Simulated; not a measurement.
# Hg3Ge2S8K2, PBE: a self-consistent calculation at fixed positions

Program: an electronic-structure code (development build), plane waves with its own PAW datasets. The cell is a slab in vacuum. It was generated, and needn't be a real material.

## Input

Lengths are in Å, energies in eV and positions fractional. Keys for the starting density, mixing and convergence are left out.

```yaml
crystal:
  lattice:
    - [6.316383, 0.0, 0.0]
    - [0.585065, 9.577228, 0.0]
    - [0.0, 0.0, 21.90288881]
  atoms:
    - { symbol: Hg, position: [0.396522, 0.516137, 0.43889838] }
    - { symbol: Hg, position: [0.941315, 0.501253, 0.58198423] }
    - { symbol: Hg, position: [0.550761, 0.99619, 0.38807666] }
    - { symbol: Ge, position: [0.534955, 0.307224, 0.57050362] }
    - { symbol: Ge, position: [0.913628, 0.755379, 0.41612251] }
    - { symbol: S, position: [0.375482, 0.483597, 0.60482503] }
    - { symbol: S, position: [0.82543, 0.547365, 0.4734083] }
    - { symbol: S, position: [0.366872, 0.110091, 0.61192334] }
    - { symbol: S, position: [0.787011, 0.926297, 0.46873599] }
    - { symbol: S, position: [0.455287, 0.269484, 0.46821775] }
    - { symbol: S, position: [0.259397, 0.747849, 0.42610012] }
    - { symbol: S, position: [0.856405, 0.269838, 0.5833498] }
    - { symbol: S, position: [0.970692, 0.763899, 0.60688284] }
    - { symbol: K, position: [0.941494, 0.239553, 0.42399628] }
    - { symbol: K, position: [0.482287, 0.774154, 0.56297029] }
kpoints:
  mp_grid: { grid: [3, 2, 1], shift: [0.0, 0.5, 0.0] }
magnetization:
  spin_polarized: false
scf:
  occupations: { method: gaussian, width: 0.0262 }
  lower_state_search: "off"
hamiltonian:
  pseudopotentials: { kind: paw }
  xc: pbe
efield:
  axis: 3
  dipole_correction: true
basis:
  ecutwfc: 420
```

## Result

- Free energy: -60322.9710 eV per cell, -4021.5314 eV per atom (its zero depends on the PAW datasets)
- Energy extrapolated to zero smearing: -60322.9677 eV per cell
- Valence electrons: 154
- k-points at the start of the run: 3
- Spin: not polarised

Electrons near each atom are the smooth valence density's integral over a sphere (radii in Å: Hg 1.40, Ge 1.40, S 1.32, K 1.40). The spheres may overlap, only waves up to 11 Å⁻¹ are summed, and the values aren't ionic charges.

| Atom | Electrons |
|---|---|
| Hg 1 | 18.61 |
| Hg 2 | 18.64 |
| Hg 3 | 18.56 |
| Ge 4 | 13.57 |
| Ge 5 | 13.17 |
| S 6 | 5.40 |
| S 7 | 5.25 |
| S 8 | 5.02 |
| S 9 | 5.40 |
| S 10 | 5.29 |
| S 11 | 5.39 |
| S 12 | 5.50 |
| S 13 | 4.99 |
| K 14 | 7.81 |
| K 15 | 7.83 |

Long-wave Fourier components of the smooth valence density, as its integral over the cell times exp(-iG·r), in electrons:

| h k l | d, Å | Re | Im |
|---|---|---|---|
| 0 0 1 | 21.903 | -133 | -3.87 |
| 0 0 2 | 10.951 | 78.4 | 7.16 |
| 0 1 0 | 9.577 | -23.7 | 3.48 |
| 0 1 1 | 8.775 | 34.0 | -19.7 |
| 0 1 -1 | 8.775 | 13.7 | 14.1 |
| 0 0 3 | 7.301 | -12.8 | -9.29 |
| 0 1 2 | 7.209 | -39.9 | 26.3 |
| 0 1 -2 | 7.209 | -5.84 | -24.4 |
| 1 0 0 | 6.305 | -17.1 | 12.8 |
| 1 0 1 | 6.059 | 15.7 | -2.95 |
| 1 0 -1 | 6.059 | 13.0 | -19.5 |
| 0 1 3 | 5.806 | 36.8 | -20.5 |
| 0 1 -3 | 5.806 | -0.49 | 22.8 |
| 0 0 4 | 5.476 | -40.8 | 9.92 |

This state isn't known to be the ground state.
